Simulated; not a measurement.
# Ru2S2, a composed functional: a self-consistent calculation at fixed positions

Program: an electronic-structure code (development build), plane waves with its own PAW datasets. The cell is a known structure type with other elements put in, at an estimated volume. It was generated, and needn't be a real material.

## Input

Lengths are in Å, energies in eV and positions fractional. Keys for the starting density, mixing and convergence are left out.

```yaml
crystal:
  lattice:
    - [3.44724629, 0.0, 0.0]
    - [-1.72362314, 2.98540686, 0.0]
    - [0.0, 0.0, 5.75274211]
  atoms:
    - { symbol: Ru, position: [0.0, 0.0, 0.0] }
    - { symbol: Ru, position: [0.0, 0.0, 0.5] }
    - { symbol: S, position: [0.33333, 0.66667, 0.25] }
    - { symbol: S, position: [0.66666, 0.33333, 0.75] }
kpoints:
  mp_grid: { grid: [6, 6, 3], shift: [0.0, 0.0, 0.0] }
magnetization:
  spin_polarized: false
scf:
  occupations: { method: gaussian, width: 0.241 }
  lower_state_search: "off"
hamiltonian:
  pseudopotentials: { kind: paw }
  xc: { exchange: r2scan, correlation: pbe }
basis:
  ecutwfc: 500
```

## Result

- Free energy: -13593.0273 eV per cell, -3398.2568 eV per atom (its zero depends on the PAW datasets)
- Energy extrapolated to zero smearing: -13592.9938 eV per cell
- Valence electrons: 44
- k-points at the start of the run: 14
- Spin: not polarised

Electrons near each atom are the smooth valence density's integral over a sphere (radii in Å: Ru 1.40, S 1.32). The spheres may overlap, only waves up to 11 Å⁻¹ are summed, and the values aren't ionic charges.

| Atom | Electrons |
|---|---|
| Ru 1 | 15.27 |
| Ru 2 | 15.27 |
| S 3 | 5.67 |
| S 4 | 5.67 |

Long-wave Fourier components of the smooth valence density, as its integral over the cell times exp(-iG·r), in electrons:

| h k l | d, Å | Re | Im |
|---|---|---|---|
| 0 1 0 | 2.985 | 16.7 | 0.00 |
| 1 0 0 | 2.985 | 16.7 | 0.00 |
| 1 -1 0 | 2.985 | 16.7 | 0.00 |
| 0 0 2 | 2.876 | 13.9 | 0.00 |
| 0 1 1 | 2.650 | 3.47 | 0.00 |
| 0 1 -1 | 2.650 | -3.47 | 0.00 |
| 1 0 1 | 2.650 | -3.47 | 0.00 |
| 1 0 -1 | 2.650 | 3.47 | 0.00 |
| 1 -1 1 | 2.650 | 3.47 | 0.00 |
| 1 -1 -1 | 2.650 | -3.47 | 0.00 |
| 0 1 2 | 2.071 | 13.2 | 0.00 |
| 0 1 -2 | 2.071 | 13.2 | 0.00 |
| 1 0 2 | 2.071 | 13.2 | 0.00 |
| 1 0 -2 | 2.071 | 13.2 | 0.00 |

This state isn't known to be the ground state.
